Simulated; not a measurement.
# Ag4Ir, PBE: a self-consistent calculation at fixed positions

Program: an electronic-structure code (development build), plane waves with its own PAW datasets. The cell is a known structure type with other elements put in, then strained and with its atoms displaced. It was generated, and needn't be a real material.

## Input

Lengths are in Å, energies in eV and positions fractional. Keys for the starting density, mixing and convergence are left out.

```yaml
crystal:
  lattice:
    - [-0.131607, -0.020751, 4.037001]
    - [3.288255, -3.328125, 1.929594]
    - [3.311138, 3.219401, -2.140692]
  atoms:
    - { symbol: Ag, position: [0.467185, 0.875364, 0.598478] }
    - { symbol: Ag, position: [0.10873, 0.469614, 0.719481] }
    - { symbol: Ag, position: [0.595425, 0.199144, 0.406044] }
    - { symbol: Ag, position: [0.920513, 0.579132, 0.189719] }
    - { symbol: Ir, position: [0.93629, 0.003143, 0.016366] }
kpoints:
  mp_grid: { grid: [5, 4, 4], shift: [0.0, 0.0, 0.5] }
magnetization:
  spin_polarized: false
scf:
  occupations: { method: fermi_dirac, width: 0.1323 }
  lower_state_search: "off"
hamiltonian:
  pseudopotentials: { kind: paw }
  xc: pbe
basis:
  ecutwfc: 420
```

## Result

- Free energy: -42293.0425 eV per cell, -8458.6085 eV per atom (its zero depends on the PAW datasets)
- Energy extrapolated to zero smearing: -42292.9385 eV per cell
- Valence electrons: 93
- k-points at the start of the run: 40
- Spin: not polarised

Electrons near each atom are the smooth valence density's integral over a sphere (radii in Å: Ag 1.40, Ir 1.40). The spheres may overlap, only waves up to 11 Å⁻¹ are summed, and the values aren't ionic charges.

| Atom | Electrons |
|---|---|
| Ag 1 | 18.52 |
| Ag 2 | 18.19 |
| Ag 3 | 18.31 |
| Ag 4 | 18.29 |
| Ir 5 | 15.97 |

Long-wave Fourier components of the smooth valence density, as its integral over the cell times exp(-iG·r), in electrons:

| h k l | d, Å | Re | Im |
|---|---|---|---|
| 0 1 0 | 4.715 | 0.25 | 0.42 |
| 0 0 1 | 4.559 | -9.71 | -0.20 |
| 1 0 -1 | 3.542 | 12.3 | 7.73 |
| 1 1 -1 | 3.447 | 2.53 | 8.00 |
| 1 0 0 | 3.411 | 8.19 | 7.22 |
| 1 1 0 | 3.343 | -19.0 | 12.2 |
| 0 1 1 | 3.293 | -6.45 | 5.62 |
| 0 1 -1 | 3.262 | 1.82 | 5.43 |
| 1 -1 -1 | 2.460 | 43.5 | 1.50 |
| 1 0 -2 | 2.427 | -8.04 | 16.2 |
| 1 -1 0 | 2.409 | -22.4 | 1.74 |
| 1 1 -2 | 2.390 | 37.0 | -17.8 |
| 1 2 -1 | 2.367 | -6.50 | 13.3 |
| 0 2 0 | 2.357 | 14.4 | -0.91 |

This state isn't known to be the ground state.
